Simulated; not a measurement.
# Se8Pb2Cu4Ta2, PBE: a self-consistent calculation at fixed positions

Program: an electronic-structure code (development build), plane waves with its own PAW datasets. The cell is a known structure type with other elements put in, then strained and with its atoms displaced. It was generated, and needn't be a real material.

## Input

Lengths are in Å, energies in eV and positions fractional. Keys for the starting density, mixing and convergence are left out.

```yaml
crystal:
  lattice:
    - [5.599259, -0.003703, 0.014946]
    - [2.805857, -9.459541, -0.002352]
    - [-0.020233, -0.007908, -7.604081]
  atoms:
    - { symbol: Se, position: [0.512872, 0.582133, 0.747684] }
    - { symbol: Se, position: [0.090553, 0.418753, 0.249712] }
    - { symbol: Pb, position: [0.123451, 0.367829, 0.74652] }
    - { symbol: Pb, position: [0.483587, 0.634355, 0.243221] }
    - { symbol: Cu, position: [0.55911, 0.004667, 0.997041] }
    - { symbol: Cu, position: [0.55132, 0.002338, 0.498805] }
    - { symbol: Cu, position: [0.151718, 0.792374, 0.753682] }
    - { symbol: Cu, position: [0.942174, 0.212115, 0.253923] }
    - { symbol: Ta, position: [0.649308, 0.794974, 0.753915] }
    - { symbol: Ta, position: [0.443628, 0.217355, 0.254773] }
    - { symbol: Se, position: [0.905512, 0.779425, 0.000315] }
    - { symbol: Se, position: [0.901939, 0.781186, 0.492882] }
    - { symbol: Se, position: [0.691201, 0.215682, 0.990641] }
    - { symbol: Se, position: [0.687009, 0.207735, 0.506552] }
    - { symbol: Se, position: [0.301832, 0.998444, 0.755186] }
    - { symbol: Se, position: [0.28851, 0.006848, 0.247347] }
kpoints:
  mp_grid: { grid: [4, 2, 3], shift: [0.5, 0.5, 0.0] }
magnetization:
  spin_polarized: false
scf:
  occupations: { method: fermi_dirac }
  lower_state_search: "off"
hamiltonian:
  pseudopotentials: { kind: paw }
  xc: pbe
basis:
  ecutwfc: 420
```

## Result

- Free energy: -113935.6160 eV per cell, -7120.9760 eV per atom (its zero depends on the PAW datasets)
- Energy extrapolated to zero smearing: -113935.4651 eV per cell
- Valence electrons: 258
- k-points at the start of the run: 12
- Spin: not polarised

Electrons near each atom are the smooth valence density's integral over a sphere (radii in Å: Se 1.40, Pb 1.40, Cu 1.40, Ta 1.40). The spheres may overlap, only waves up to 11 Å⁻¹ are summed, and the values aren't ionic charges.

| Atom | Electrons |
|---|---|
| Se 1 | 15.07 |
| Se 2 | 15.13 |
| Pb 3 | 11.74 |
| Pb 4 | 11.75 |
| Cu 5 | 18.82 |
| Cu 6 | 18.83 |
| Cu 7 | 18.78 |
| Cu 8 | 18.80 |
| Ta 9 | 11.57 |
| Ta 10 | 11.51 |
| Se 11 | 15.25 |
| Se 12 | 15.13 |
| Se 13 | 15.15 |
| Se 14 | 15.25 |
| Se 15 | 15.31 |
| Se 16 | 15.22 |

Long-wave Fourier components of the smooth valence density, as its integral over the cell times exp(-iG·r), in electrons:

| h k l | d, Å | Re | Im |
|---|---|---|---|
| 0 1 0 | 9.458 | 51.5 | -1.13 |
| 0 0 1 | 7.604 | 0.70 | 1.00 |
| 0 1 1 | 5.932 | -50.5 | 3.00 |
| 0 1 -1 | 5.920 | 50.2 | -0.17 |
| 1 1 0 | 5.371 | -23.3 | 9.48 |
| 1 0 0 | 5.367 | -22.4 | 8.34 |
| 0 2 0 | 4.729 | -22.8 | -2.72 |
| 1 0 -1 | 4.397 | -5.19 | 12.1 |
| 1 1 -1 | 4.396 | 8.20 | -10.4 |
| 1 1 1 | 4.378 | -5.56 | 9.58 |
| 1 0 1 | 4.373 | 5.57 | -12.2 |
| 1 2 0 | 4.189 | -37.0 | 1.28 |
| 1 -1 0 | 4.184 | -38.9 | 0.07 |
| 0 2 1 | 4.019 | -21.3 | 1.39 |

This state isn't known to be the ground state.
